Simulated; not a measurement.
# VK3O8C, r2SCAN: a self-consistent calculation at fixed positions

Program: an electronic-structure code (development build), plane waves with its own PAW datasets. The cell is strained, with displaced atoms. It was generated, and needn't be a real material.

## Input

Lengths are in Å, energies in eV and positions fractional. Keys for the starting density, mixing and convergence are left out.

```yaml
crystal:
  lattice:
    - [4.50931498, 4.60122437, 0.00494196]
    - [4.5264605, -4.61782216, -0.04996816]
    - [3.07712002, -0.0333875, -4.74058555]
  atoms:
    - { symbol: V, position: [0.41495642, 0.41809119, 0.79753969] }
    - { symbol: K, position: [0.0060637, 0.00207763, 0.72106888] }
    - { symbol: K, position: [0.77291077, 0.33069641, 0.15838048] }
    - { symbol: K, position: [0.33389722, 0.76593705, 0.157392] }
    - { symbol: O, position: [0.30868934, 0.31020041, 0.13818301] }
    - { symbol: O, position: [0.66185773, 0.66368981, 0.73302012] }
    - { symbol: O, position: [0.66429763, 0.66039704, 0.33651293] }
    - { symbol: O, position: [0.92287493, 0.9273399, 0.29992864] }
    - { symbol: O, position: [0.43964291, 0.16824975, 0.7040498] }
    - { symbol: O, position: [0.16073891, 0.4403715, 0.70210378] }
    - { symbol: O, position: [0.64360497, 0.2334205, 0.73080913] }
    - { symbol: O, position: [0.22695278, 0.64015063, 0.74011419] }
    - { symbol: C, position: [0.74823299, 0.750037, 0.4480766] }
kpoints:
  mp_grid: { grid: [3, 3, 4], shift: [0.0, 0.5, 0.0] }
magnetization:
  spin_polarized: false
scf:
  occupations: { method: fermi_dirac }
  lower_state_search: "off"
hamiltonian:
  pseudopotentials: { kind: paw }
  xc: r2scan
basis:
  ecutwfc: 500
```

## Result

- Free energy: -12347.2967 eV per cell, -949.7921 eV per atom (its zero depends on the PAW datasets)
- Energy extrapolated to zero smearing: -12347.2967 eV per cell
- Valence electrons: 92
- k-points at the start of the run: 19
- Spin: not polarised

Electrons near each atom are the smooth valence density's integral over a sphere (radii in Å: V 1.40, K 1.40, O 0.95, C 1.06). The spheres may overlap, only waves up to 11 Å⁻¹ are summed, and the values aren't ionic charges.

| Atom | Electrons |
|---|---|
| V 1 | 14.31 |
| K 2 | 7.82 |
| K 3 | 7.85 |
| K 4 | 7.85 |
| O 5 | 5.73 |
| O 6 | 5.91 |
| O 7 | 6.04 |
| O 8 | 5.89 |
| O 9 | 5.73 |
| O 10 | 5.70 |
| O 11 | 5.72 |
| O 12 | 5.71 |
| C 13 | 5.75 |

Long-wave Fourier components of the smooth valence density, as the integral over the cell of the density times exp(-iG·r), in electrons:

| h k l | d, Å | Re | Im |
|---|---|---|---|
| 1 0 0 | 5.853 | -12.6 | -2.72 |
| 0 1 0 | 5.833 | -13.4 | -2.77 |
| 0 1 1 | 4.828 | 6.35 | -16.6 |
| 1 0 1 | 4.779 | 6.96 | -16.9 |
| 0 0 1 | 4.725 | 0.95 | 16.5 |
| 1 -1 0 | 4.609 | 18.3 | 0.47 |
| 1 1 1 | 4.327 | -12.2 | 1.90 |
| 1 1 0 | 3.777 | 11.7 | 12.3 |
| 1 -1 -1 | 3.319 | -6.62 | -4.22 |
| 1 -1 1 | 3.280 | -5.82 | 4.94 |
| 0 2 1 | 3.166 | 6.80 | 21.0 |
| 2 0 1 | 3.144 | 7.97 | 21.7 |
| 1 0 -1 | 3.098 | -14.0 | -0.22 |
| 0 1 -1 | 3.079 | -13.7 | 0.66 |

This state isn't known to be the ground state.
